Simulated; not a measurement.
# CYb3In, r2SCAN: a self-consistent calculation at fixed positions

Program: an electronic-structure code (development build), plane waves with its own PAW datasets. The cell is a known structure type with other elements put in, at an estimated volume. It was generated, and needn't be a real material.

## Input

Lengths are in Å, energies in eV and positions fractional. Keys for the starting density, mixing and convergence are left out.

```yaml
crystal:
  lattice:
    - [4.80204, 0.0, 0.0]
    - [0.0, 4.80204, 0.0]
    - [0.0, 0.0, 4.80204]
  atoms:
    - { symbol: C, position: [0.5, 0.5, 0.5] }
    - { symbol: Yb, position: [0.5, 0.5, 0.0] }
    - { symbol: Yb, position: [0.0, 0.5, 0.5] }
    - { symbol: Yb, position: [0.5, 0.0, 0.5] }
    - { symbol: In, position: [0.0, 0.0, 0.0] }
kpoints:
  mp_grid: { grid: [4, 4, 4], shift: [0.0, 0.0, 0.0] }
magnetization:
  spin_polarized: false
scf:
  occupations: { method: fermi_dirac }
  lower_state_search: standard
hamiltonian:
  pseudopotentials: { kind: paw }
  xc: r2scan
basis:
  ecutwfc: 500
```

## Result

- Free energy: -47282.9241 eV per cell, -9456.5848 eV per atom (its zero depends on the PAW datasets)
- Energy extrapolated to zero smearing: -47282.7165 eV per cell
- Valence electrons: 89
- k-points at the start of the run: 10
- Spin: not polarised

Electrons near each atom are the smooth valence density's integral over a sphere (radii in Å: C 1.06, Yb 1.40, In 1.40). The spheres may overlap, only waves up to 11 Å⁻¹ are summed, and the values aren't ionic charges.

| Atom | Electrons |
|---|---|
| C 1 | 3.79 |
| Yb 2 | 22.12 |
| Yb 3 | 22.12 |
| Yb 4 | 22.12 |
| In 5 | 11.55 |

Long-wave Fourier components of the smooth valence density, as its integral over the cell times exp(-iG·r), in electrons:

| h k l | d, Å | Re | Im |
|---|---|---|---|
| 0 0 1 | 4.802 | -13.3 | 0.00 |
| 0 1 0 | 4.802 | -13.3 | 0.00 |
| 1 0 0 | 4.802 | -13.3 | 0.00 |
| 0 1 1 | 3.396 | -6.28 | 0.00 |
| 0 1 -1 | 3.396 | -6.28 | 0.00 |
| 1 0 1 | 3.396 | -6.28 | 0.00 |
| 1 0 -1 | 3.396 | -6.28 | 0.00 |
| 1 1 0 | 3.396 | -6.28 | 0.00 |
| 1 -1 0 | 3.396 | -6.28 | 0.00 |
| 1 1 1 | 2.772 | 51.6 | 0.00 |
| 1 1 -1 | 2.772 | 51.6 | 0.00 |
| 1 -1 1 | 2.772 | 51.6 | 0.00 |
| 1 -1 -1 | 2.772 | 51.6 | 0.00 |
| 0 0 2 | 2.401 | 50.1 | 0.00 |

This state isn't known to be the ground state.
